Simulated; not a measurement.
# GdCo, a composed functional: a self-consistent calculation at fixed positions

Program: an electronic-structure code (development build), plane waves with its own PAW datasets. The cell is a known structure type with other elements put in, then strained and with its atoms displaced. It was generated, and needn't be a real material.

## Input

Lengths are in Å, energies in eV and positions fractional. Keys for the starting density, mixing and convergence are left out.

```yaml
crystal:
  lattice:
    - [3.378423, 0.007677, 0.095488]
    - [0.007677, 3.393271, -0.203601]
    - [0.095488, -0.203601, 3.419388]
  atoms:
    - { symbol: Gd, position: [0.91809, 0.979764, 0.02414] }
    - { symbol: Co, position: [0.496902, 0.482449, 0.564712] }
kpoints:
  mp_grid: { grid: [5, 5, 5], shift: [0.0, 0.5, 0.0] }
magnetization:
  spin_polarized: false
scf:
  occupations: { method: fermi_dirac }
  lower_state_search: "off"
hamiltonian:
  pseudopotentials: { kind: paw }
  xc: { exchange: pbe, correlation: lda }
basis:
  ecutwfc: 420
```

## Result

- Free energy: -14554.4303 eV per cell, -7277.2152 eV per atom (its zero depends on the PAW datasets)
- Energy extrapolated to zero smearing: -14554.1603 eV per cell
- Valence electrons: 35
- k-points at the start of the run: 63
- Spin: not polarised

Electrons near each atom are the smooth valence density's integral over a sphere (radii in Å: Gd 1.40, Co 1.39). The spheres may overlap, only waves up to 11 Å⁻¹ are summed, and the values aren't ionic charges.

| Atom | Electrons |
|---|---|
| Gd 1 | 16.06 |
| Co 2 | 16.54 |

Long-wave Fourier components of the smooth valence density, as its integral over the cell times exp(-iG·r), in electrons:

| h k l | d, Å | Re | Im |
|---|---|---|---|
| 0 0 1 | 3.397 | -0.84 | 3.58 |
| 0 1 0 | 3.375 | -1.84 | 0.00 |
| 1 0 0 | 3.374 | -3.33 | 5.49 |
| 0 1 -1 | 2.551 | 18.7 | 8.18 |
| 1 0 1 | 2.465 | 18.6 | -1.18 |
| 1 1 0 | 2.398 | 17.7 | 6.46 |
| 1 -1 0 | 2.375 | 18.6 | 2.15 |
| 1 0 -1 | 2.329 | 16.3 | 9.50 |
| 0 1 1 | 2.263 | 18.0 | -3.29 |
| 1 -1 1 | 2.071 | -1.84 | 6.34 |
| 1 1 -1 | 2.001 | -3.57 | -0.15 |
| 1 1 1 | 1.919 | -3.38 | 5.45 |
| 1 -1 -1 | 1.842 | -3.48 | 0.21 |
| 0 0 2 | 1.698 | 10.3 | -7.42 |

A later search on this cell and these settings reached a state 15 meV per atom lower, so the state above isn't the ground state.
